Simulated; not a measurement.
# Zn2CuAs2O8, r2SCAN: a self-consistent calculation at fixed positions

Program: an electronic-structure code (development build), plane waves with its own PAW datasets. The cell is a slab in vacuum. It was generated, and needn't be a real material.

## Input

Lengths are in Å, energies in eV and positions fractional. Keys for the starting density, mixing and convergence are left out.

```yaml
crystal:
  lattice:
    - [5.012209, 0.0, 0.0]
    - [0.532889, 6.609857, 0.0]
    - [0.0, 0.0, 14.834103]
  atoms:
    - { symbol: Zn, position: [0.939741, 0.027863, 0.216988] }
    - { symbol: Zn, position: [0.645175, 0.741094, 0.08326] }
    - { symbol: Cu, position: [0.310774, 0.365406, 0.152768] }
    - { symbol: As, position: [0.804128, 0.229246, 0.043275] }
    - { symbol: As, position: [0.790364, 0.497051, 0.264693] }
    - { symbol: O, position: [0.147897, 0.312358, 0.046727] }
    - { symbol: O, position: [0.481974, 0.457766, 0.268543] }
    - { symbol: O, position: [0.756193, 0.022637, 0.109606] }
    - { symbol: O, position: [0.869804, 0.734142, 0.199019] }
    - { symbol: O, position: [0.353937, 0.959912, 0.230162] }
    - { symbol: O, position: [0.234463, 0.794626, 0.066768] }
    - { symbol: O, position: [0.656467, 0.463139, 0.087774] }
    - { symbol: O, position: [0.959108, 0.302793, 0.21609] }
kpoints:
  mp_grid: { grid: [4, 3, 1], shift: [0.0, 0.5, 0.0] }
magnetization:
  spin_polarized: false
scf:
  occupations: { method: cold, width: 0.2999 }
  lower_state_search: "off"
hamiltonian:
  pseudopotentials: { kind: paw }
  xc: r2scan
basis:
  ecutwfc: 500
```

## Result

- Free energy: -27543.9890 eV per cell, -2118.7684 eV per atom (its zero depends on the PAW datasets)
- Energy extrapolated to zero smearing: -27543.9950 eV per cell
- Valence electrons: 121
- k-points at the start of the run: 7
- Spin: not polarised

Electrons near each atom are the smooth valence density's integral over a sphere (radii in Å: Zn 1.40, Cu 1.40, As 1.40, O 0.95). The spheres may overlap, only waves up to 11 Å⁻¹ are summed, and the values aren't ionic charges.

| Atom | Electrons |
|---|---|
| Zn 1 | 11.95 |
| Zn 2 | 11.59 |
| Cu 3 | 18.71 |
| As 4 | 15.14 |
| As 5 | 15.99 |
| O 6 | 5.64 |
| O 7 | 5.84 |
| O 8 | 5.84 |
| O 9 | 5.62 |
| O 10 | 5.31 |
| O 11 | 5.30 |
| O 12 | 5.77 |
| O 13 | 5.91 |

Long-wave Fourier components of the smooth valence density, as its integral over the cell times exp(-iG·r), in electrons:

| h k l | d, Å | Re | Im |
|---|---|---|---|
| 0 0 1 | 14.834 | 60.0 | -85.5 |
| 0 0 2 | 7.417 | -21.1 | -59.6 |
| 0 1 0 | 6.610 | -16.2 | -19.4 |
| 0 1 1 | 6.038 | -13.6 | 1.71 |
| 0 1 -1 | 6.038 | 8.84 | -25.7 |
| 1 0 0 | 4.996 | 5.35 | 20.1 |
| 0 0 3 | 4.945 | -15.9 | -5.24 |
| 0 1 2 | 4.935 | -1.12 | 1.30 |
| 0 1 -2 | 4.935 | 16.9 | -2.24 |
| 1 0 1 | 4.735 | 12.6 | 3.90 |
| 1 0 -1 | 4.735 | -11.7 | 13.3 |
| 1 1 0 | 4.149 | 6.66 | -9.10 |
| 1 0 2 | 4.144 | -3.89 | 1.60 |
| 1 0 -2 | 4.144 | -8.52 | -0.96 |

This state isn't known to be the ground state.
